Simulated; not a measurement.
# Ag, PBE: a self-consistent calculation at fixed positions

Program: an electronic-structure code (development build), plane waves with its own PAW datasets. The system is an isolated atom, molecule or cluster in a periodic box.

## Input

Lengths are in Å, energies in eV and positions fractional. Keys for the starting density, mixing and convergence are left out.

```yaml
crystal:
  lattice:
    - [6.37019, 0.0, 0.0]
    - [0.0, 7.353015, 0.0]
    - [0.0, 0.0, 5.847504]
  atoms:
    - { symbol: Ag, position: [0.196992, 0.018431, 0.137698] }
kpoints:
  mp_grid: { grid: [1, 1, 1], shift: [0.0, 0.0, 0.0] }
magnetization:
  spin_polarized: false
scf:
  occupations: { method: fermi_dirac }
  lower_state_search: "off"
hamiltonian:
  pseudopotentials: { kind: paw }
  xc: pbe
basis:
  ecutwfc: 420
```

## Result

- Free energy: -7588.2216 eV per cell, -7588.2216 eV per atom (its zero depends on the PAW datasets)
- Energy extrapolated to zero smearing: -7588.1523 eV per cell
- Valence electrons: 19
- k-points at the start of the run: 1
- Spin: not polarised

Electrons near each atom are the smooth valence density's integral over a sphere (radii in Å: Ag 1.40). The spheres may overlap, only waves up to 11 Å⁻¹ are summed, and the values aren't ionic charges.

| Atom | Electrons |
|---|---|
| Ag 1 | 17.76 |

Long-wave Fourier components of the smooth valence density, as its integral over the cell times exp(-iG·r), in electrons:

| h k l | d, Å | Re | Im |
|---|---|---|---|
| 0 1 0 | 7.353 | 17.4 | -2.03 |
| 1 0 0 | 6.370 | 5.60 | -16.2 |
| 0 0 1 | 5.848 | 10.9 | -12.8 |
| 1 1 0 | 4.815 | 3.44 | -15.6 |
| 1 -1 0 | 4.815 | 6.92 | -14.4 |
| 0 1 1 | 4.577 | 8.72 | -13.0 |
| 0 1 -1 | 4.577 | 11.5 | 10.7 |
| 1 0 1 | 4.308 | -7.78 | -13.2 |
| 1 0 -1 | 4.308 | 14.3 | -5.58 |
| 1 1 1 | 3.717 | -8.69 | -11.5 |
| 1 1 -1 | 3.717 | 12.7 | -6.75 |
| 1 -1 1 | 3.717 | -5.82 | -13.2 |
| 1 -1 -1 | 3.717 | 13.9 | -3.65 |
| 0 2 0 | 3.676 | 14.0 | -3.29 |

This state isn't known to be the ground state.
